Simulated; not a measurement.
# Co4As4, PBEsol: a self-consistent calculation at fixed positions

Program: an electronic-structure code (development build), plane waves with its own PAW datasets. The cell matches entry 9007662 of the Crystallography Open Database, at 1.020 times its volume per atom.

## Input

Lengths are in Å, energies in eV and positions fractional. Keys for the starting density, mixing and convergence are left out.

```yaml
crystal:
  lattice:
    - [5.320119, 0.0, 0.0]
    - [0.0, 5.905707, 0.0]
    - [0.0, 0.0, 3.511015]
  atoms:
    - { symbol: Co, position: [0.002, 0.2002, 0.25] }
    - { symbol: Co, position: [0.998, 0.7998, 0.75] }
    - { symbol: Co, position: [0.502, 0.2998, 0.25] }
    - { symbol: Co, position: [0.498, 0.7002, 0.75] }
    - { symbol: As, position: [0.1996, 0.5867, 0.25] }
    - { symbol: As, position: [0.8004, 0.4133, 0.75] }
    - { symbol: As, position: [0.6996, 0.9133, 0.25] }
    - { symbol: As, position: [0.3004, 0.0867, 0.75] }
kpoints:
  mp_grid: { grid: [4, 3, 5], shift: [0.5, 0.0, 0.5] }
magnetization:
  spin_polarized: false
scf:
  occupations: { method: gaussian, width: 0.0142 }
  lower_state_search: "off"
hamiltonian:
  pseudopotentials: { kind: paw }
  xc: pbesol
basis:
  ecutwfc: 420
```

## Result

- Free energy: -39626.7046 eV per cell, -4953.3381 eV per atom (its zero depends on the PAW datasets)
- Energy extrapolated to zero smearing: -39626.7037 eV per cell
- Valence electrons: 128
- k-points at the start of the run: 12
- Spin: not polarised

Electrons near each atom are the smooth valence density's integral over a sphere (radii in Å: Co 1.39, As 1.40). The spheres may overlap, only waves up to 11 Å⁻¹ are summed, and the values aren't ionic charges.

| Atom | Electrons |
|---|---|
| Co 1 | 17.06 |
| Co 2 | 17.06 |
| Co 3 | 17.06 |
| Co 4 | 17.06 |
| As 5 | 14.33 |
| As 6 | 14.33 |
| As 7 | 14.33 |
| As 8 | 14.33 |

Long-wave Fourier components of the smooth valence density, as its integral over the cell times exp(-iG·r), in electrons:

| h k l | d, Å | Re | Im |
|---|---|---|---|
| 1 1 0 | 3.953 | 5.05 | 0.00 |
| 1 -1 0 | 3.953 | 5.05 | 0.00 |
| 0 1 1 | 3.018 | -27.4 | 0.00 |
| 0 1 -1 | 3.018 | 27.4 | 0.00 |
| 0 2 0 | 2.953 | -22.3 | 0.00 |
| 2 0 0 | 2.660 | 17.5 | 0.00 |
| 1 1 1 | 2.625 | 29.4 | 0.00 |
| 1 1 -1 | 2.625 | -29.4 | 0.00 |
| 1 -1 1 | 2.625 | 29.4 | 0.00 |
| 1 -1 -1 | 2.625 | -29.4 | 0.00 |
| 1 2 0 | 2.582 | -30.6 | 0.00 |
| 1 -2 0 | 2.582 | 30.6 | 0.00 |
| 2 1 0 | 2.425 | 9.51 | 0.00 |
| 2 -1 0 | 2.425 | -9.51 | 0.00 |

This state isn't known to be the ground state.
